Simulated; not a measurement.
# Cd6Sc2, PBE: a self-consistent calculation at fixed positions

Program: an electronic-structure code (development build), plane waves with its own PAW datasets. The cell is a crystal's, with a point defect. It was generated, and needn't be a real material.

## Input

Lengths are in Å, energies in eV and positions fractional. Keys for the starting density, mixing and convergence are left out.

```yaml
crystal:
  lattice:
    - [3.213854, 5.579724, -0.000983]
    - [-3.229045, 5.588494, 0.015851]
    - [-0.012906, 0.006581, 4.922729]
  atoms:
    - { symbol: Cd, position: [0.289314, 0.340531, 0.231863] }
    - { symbol: Sc, position: [0.670971, 0.649111, 0.757204] }
    - { symbol: Cd, position: [0.852523, 0.842518, 0.262012] }
    - { symbol: Cd, position: [0.167077, 0.662195, 0.763263] }
    - { symbol: Cd, position: [0.340011, 0.815532, 0.234072] }
    - { symbol: Cd, position: [0.14785, 0.177519, 0.731782] }
    - { symbol: Cd, position: [0.821088, 0.359777, 0.248279] }
    - { symbol: Sc, position: [0.670813, 0.148225, 0.768208] }
kpoints:
  mp_grid: { grid: [3, 3, 4], shift: [0.5, 0.5, 0.5] }
magnetization:
  spin_polarized: false
scf:
  occupations: { method: cold, width: 0.0109 }
  lower_state_search: "off"
hamiltonian:
  pseudopotentials: { kind: paw }
  xc: pbe
basis:
  ecutwfc: 420
```

## Result

- Free energy: -53799.0921 eV per cell, -6724.8865 eV per atom (its zero depends on the PAW datasets)
- Energy extrapolated to zero smearing: -53799.0921 eV per cell
- Valence electrons: 142
- k-points at the start of the run: 18
- Spin: not polarised

Electrons near each atom are the smooth valence density's integral over a sphere (radii in Å: Cd 1.40, Sc 1.40). The spheres may overlap, only waves up to 11 Å⁻¹ are summed, and the values aren't ionic charges.

| Atom | Electrons |
|---|---|
| Cd 1 | 18.74 |
| Sc 2 | 9.46 |
| Cd 3 | 18.80 |
| Cd 4 | 18.79 |
| Cd 5 | 18.74 |
| Cd 6 | 18.78 |
| Cd 7 | 18.83 |
| Sc 8 | 9.42 |

Long-wave Fourier components of the smooth valence density, as its integral over the cell times exp(-iG·r), in electrons:

| h k l | d, Å | Re | Im |
|---|---|---|---|
| 0 1 0 | 5.587 | -5.42 | 1.65 |
| 1 1 0 | 5.584 | -0.42 | -1.36 |
| 1 0 0 | 5.574 | 15.1 | -15.3 |
| 0 0 1 | 4.923 | 3.39 | -16.7 |
| 0 1 1 | 3.704 | 0.48 | 3.20 |
| 1 1 1 | 3.697 | 0.83 | 2.81 |
| 1 0 -1 | 3.696 | -13.6 | -8.19 |
| 1 1 -1 | 3.688 | 2.64 | 0.96 |
| 1 0 1 | 3.684 | 7.97 | 3.40 |
| 0 1 -1 | 3.683 | -4.86 | -1.04 |
| 1 2 0 | 3.227 | -14.9 | 14.2 |
| 1 -1 0 | 3.221 | -0.37 | 5.40 |
| 2 1 0 | 3.220 | -0.94 | 8.36 |
| 0 2 0 | 2.794 | -38.6 | 12.6 |

This state isn't known to be the ground state.
